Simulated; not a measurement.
# O6CoReSr2, a composed functional: a self-consistent calculation at fixed positions

Program: an electronic-structure code (development build), plane waves with its own PAW datasets. The cell is a slab in vacuum. It was generated, and needn't be a real material.

## Input

Lengths are in Å, energies in eV and positions fractional. Keys for the starting density, mixing and convergence are left out.

```yaml
crystal:
  lattice:
    - [5.549002, 0.0, 0.0]
    - [2.782157, -4.844221, 0.0]
    - [0.0, 0.0, 20.82090236]
  atoms:
    - { symbol: O, position: [0.935931, 0.977648, 0.59175641], spin: 0.0 }
    - { symbol: O, position: [0.153677, 0.680867, 0.47835744], spin: 0.0 }
    - { symbol: O, position: [0.680689, 0.617059, 0.46628738], spin: 0.0 }
    - { symbol: O, position: [0.431399, 0.939514, 0.57286934], spin: 0.0 }
    - { symbol: Co, position: [0.801381, 0.82545, 0.5248604], spin: 3.0 }
    - { symbol: Re, position: [0.457697, 0.498017, 0.40824359], spin: -2.0 }
    - { symbol: Sr, position: [0.44559, 0.472779, 0.57949159], spin: 0.0 }
    - { symbol: Sr, position: [0.141555, 0.118053, 0.47386331], spin: 0.0 }
    - { symbol: O, position: [0.973232, 0.433527, 0.5774928], spin: 0.0 }
    - { symbol: O, position: [0.616715, 0.151622, 0.46437481], spin: 0.0 }
kpoints:
  mp_grid: { grid: [4, 4, 1], shift: [0.5, 0.0, 0.0] }
magnetization:
  spin_polarized: true
scf:
  occupations: { method: fermi_dirac, width: 0.1371 }
hamiltonian:
  pseudopotentials: { kind: paw }
  xc:
    exchange: { pbe: { weight: 1.0, kappa: 0.603, mu: 0.2522 } }
    correlation: pbesol
efield:
  axis: 3
  dipole_correction: true
  amplitude: 0.043
basis:
  ecutwfc: 420
```

## Result

- Free energy: -26602.6135 eV per cell, -2660.2613 eV per atom (its zero depends on the PAW datasets)
- Energy extrapolated to zero smearing: -26602.3717 eV per cell
- Valence electrons: 88
- k-points at the start of the run: 8
- Spin: collinear
- Total spin moment of the cell: about -1.6 μB

Electrons near each atom are the smooth valence density's integral over a sphere (radii in Å: O 0.95, Co 1.39, Re 1.40, Sr 1.40). The spheres may overlap, only waves up to 11 Å⁻¹ are summed, and the values aren't ionic charges. The spin moments are the program's own, from other spheres that don't overlap.

| Atom | Electrons | Spin moment, μB |
|---|---|---|
| O 1 | 5.38 | 0.33 |
| O 2 | 5.63 | -0.04 |
| O 3 | 5.56 | -0.10 |
| O 4 | 5.43 | 0.09 |
| Co 5 | 16.84 | 1.20 |
| Re 6 | 13.33 | -1.46 |
| Sr 7 | 7.98 | 0.00 |
| Sr 8 | 8.09 | -0.01 |
| O 9 | 5.37 | 0.06 |
| O 10 | 5.59 | -0.08 |

Long-wave Fourier components of the smooth valence density, as its integral over the cell times exp(-iG·r), in electrons:

| h k l | d, Å | Re | Im |
|---|---|---|---|
| 0 0 1 | 20.821 | -80.5 | 3.02 |
| 0 0 2 | 10.411 | 60.7 | -5.43 |
| 0 0 3 | 6.940 | -35.2 | 6.46 |
| 0 0 4 | 5.205 | 11.7 | -5.47 |
| 0 1 0 | 4.844 | -4.04 | 11.9 |
| 1 1 0 | 4.818 | 4.32 | 10.8 |
| 1 0 0 | 4.812 | -6.24 | 8.13 |
| 0 1 1 | 4.718 | 0.19 | -5.29 |
| 0 1 -1 | 4.718 | 4.31 | -18.3 |
| 1 1 1 | 4.694 | -2.23 | -16.1 |
| 1 1 -1 | 4.694 | -1.86 | -3.94 |
| 1 0 1 | 4.688 | 1.65 | -1.45 |
| 1 0 -1 | 4.688 | 7.40 | -15.4 |
| 0 1 2 | 4.392 | 6.31 | 0.90 |

This state isn't known to be the ground state.
